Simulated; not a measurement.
# Rh4Sb2Sr4, r2SCAN: a self-consistent calculation at fixed positions

Program: an electronic-structure code (development build), plane waves with its own PAW datasets. The cell is a known structure type with other elements put in, then strained and with its atoms displaced. It was generated, and needn't be a real material.

## Input

Lengths are in Å, energies in eV and positions fractional. Keys for the starting density, mixing and convergence are left out.

```yaml
crystal:
  lattice:
    - [4.994561, 2.977163, -0.069122]
    - [5.016596, -3.014935, 0.022148]
    - [1.881424, 0.116227, -7.98327]
  atoms:
    - { symbol: Rh, position: [0.285845, 0.955869, 0.981985] }
    - { symbol: Rh, position: [0.02546, 0.682699, 0.5142] }
    - { symbol: Rh, position: [0.747948, 0.993811, 0.996881] }
    - { symbol: Rh, position: [0.996535, 0.288864, 0.506052] }
    - { symbol: Sb, position: [0.163907, 0.838282, 0.742098] }
    - { symbol: Sb, position: [0.854133, 0.126211, 0.223066] }
    - { symbol: Sr, position: [0.487195, 0.205862, 0.648175] }
    - { symbol: Sr, position: [0.805229, 0.518353, 0.834303] }
    - { symbol: Sr, position: [0.494475, 0.78043, 0.374434] }
    - { symbol: Sr, position: [0.200664, 0.509078, 0.133852] }
kpoints:
  mp_grid: { grid: [4, 4, 3], shift: [0.0, 0.5, 0.5] }
magnetization:
  spin_polarized: false
scf:
  occupations: { method: fermi_dirac }
  lower_state_search: "off"
hamiltonian:
  pseudopotentials: { kind: paw }
  xc: r2scan
basis:
  ecutwfc: 500
```

## Result

- Free energy: -52885.2456 eV per cell, -5288.5246 eV per atom (its zero depends on the PAW datasets)
- Energy extrapolated to zero smearing: -52885.1761 eV per cell
- Valence electrons: 138
- k-points at the start of the run: 24
- Spin: not polarised

Electrons near each atom are the smooth valence density's integral over a sphere (radii in Å: Rh 1.40, Sb 1.40, Sr 1.40). The spheres may overlap, only waves up to 11 Å⁻¹ are summed, and the values aren't ionic charges.

| Atom | Electrons |
|---|---|
| Rh 1 | 16.34 |
| Rh 2 | 16.41 |
| Rh 3 | 16.37 |
| Rh 4 | 16.32 |
| Sb 5 | 13.35 |
| Sb 6 | 13.25 |
| Sr 7 | 8.13 |
| Sr 8 | 8.17 |
| Sr 9 | 8.10 |
| Sr 10 | 8.11 |

Long-wave Fourier components of the smooth valence density, as its integral over the cell times exp(-iG·r), in electrons:

| h k l | d, Å | Re | Im |
|---|---|---|---|
| 0 0 1 | 7.971 | 0.49 | 6.14 |
| 0 1 0 | 5.134 | 22.9 | 6.77 |
| 1 0 0 | 5.069 | 29.2 | -3.31 |
| 1 1 0 | 4.866 | 8.43 | 1.30 |
| 1 1 1 | 4.668 | 10.1 | 0.09 |
| 1 0 1 | 4.596 | -8.20 | 4.08 |
| 0 1 1 | 4.521 | 17.8 | 2.19 |
| 0 1 -1 | 4.137 | 35.8 | 4.00 |
| 1 0 -1 | 4.017 | -28.1 | 3.39 |
| 0 0 2 | 3.986 | 25.1 | -5.09 |
| 1 1 -1 | 3.779 | 4.61 | 4.66 |
| 1 1 2 | 3.513 | 0.59 | -3.78 |
| 1 0 2 | 3.386 | 4.36 | -8.10 |
| 0 1 2 | 3.308 | -4.96 | 3.76 |

This state isn't known to be the ground state.
